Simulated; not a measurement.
# Cd2H4O4, a composed functional: a self-consistent calculation at fixed positions

Program: an electronic-structure code (development build), plane waves with its own PAW datasets. The cell is disordered. It was generated, and needn't be a real material.

## Input

Lengths are in Å, energies in eV and positions fractional. Keys for the starting density, mixing and convergence are left out.

```yaml
crystal:
  lattice:
    - [5.50899, 0.823011, -0.121058]
    - [0.041682, 4.179509, -0.453719]
    - [-0.249604, 0.073132, 4.60808]
  atoms:
    - { symbol: Cd, position: [0.564881, 0.382127, 0.482929] }
    - { symbol: Cd, position: [0.016316, 0.747744, 0.416243] }
    - { symbol: H, position: [0.02482, 0.202141, 0.810546] }
    - { symbol: H, position: [0.393289, 0.898335, 0.346141] }
    - { symbol: H, position: [0.732207, 0.562246, 0.936883] }
    - { symbol: O, position: [0.182017, 0.18684, 0.161473] }
    - { symbol: O, position: [0.839052, 0.944484, 0.917071] }
    - { symbol: O, position: [0.417587, 0.645143, 0.997701] }
    - { symbol: H, position: [0.241697, 0.95303, 0.815611] }
    - { symbol: O, position: [0.489809, 0.13063, 0.954614] }
kpoints:
  mp_grid: { grid: [4, 4, 4], shift: [0.0, 0.5, 0.0] }
magnetization:
  spin_polarized: false
scf:
  occupations: { method: fermi_dirac }
  lower_state_search: "off"
hamiltonian:
  pseudopotentials: { kind: paw }
  xc:
    exchange: { pbe: { weight: 1.0, kappa: 0.808, mu: 0.1501 } }
    correlation: pbe
basis:
  ecutwfc: 420
```

## Result

- Free energy: -18687.9197 eV per cell, -1868.7920 eV per atom (its zero depends on the PAW datasets)
- Energy extrapolated to zero smearing: -18687.8702 eV per cell
- Valence electrons: 68
- k-points at the start of the run: 32
- Spin: not polarised

Electrons near each atom are the smooth valence density's integral over a sphere (radii in Å: Cd 1.40, H 0.66, O 0.95). The spheres may overlap, only waves up to 11 Å⁻¹ are summed, and the values aren't ionic charges.

| Atom | Electrons |
|---|---|
| Cd 1 | 18.49 |
| Cd 2 | 18.48 |
| H 3 | 0.44 |
| H 4 | 0.45 |
| H 5 | 0.40 |
| O 6 | 5.33 |
| O 7 | 5.31 |
| O 8 | 5.30 |
| H 9 | 0.43 |
| O 10 | 5.25 |

Long-wave Fourier components of the smooth valence density, as its integral over the cell times exp(-iG·r), in electrons:

| h k l | d, Å | Re | Im |
|---|---|---|---|
| 1 0 0 | 5.491 | -3.57 | 1.06 |
| 0 0 1 | 4.588 | -12.2 | -9.30 |
| 0 1 0 | 4.137 | -4.02 | 2.78 |
| 1 0 -1 | 3.628 | 1.52 | 1.32 |
| 1 1 0 | 3.578 | 14.0 | 19.8 |
| 1 0 1 | 3.422 | -9.69 | -12.0 |
| 0 1 -1 | 3.206 | 11.6 | -5.99 |
| 1 -1 0 | 3.085 | 9.65 | -22.6 |
| 1 1 -1 | 2.985 | -15.5 | -13.6 |
| 0 1 1 | 2.954 | 16.9 | -0.49 |
| 2 0 0 | 2.745 | 22.3 | -6.98 |
| 1 1 1 | 2.682 | -10.2 | -11.8 |
| 1 -1 1 | 2.594 | -7.55 | 22.4 |
| 1 -1 -1 | 2.527 | 6.83 | 25.2 |

This state isn't known to be the ground state.
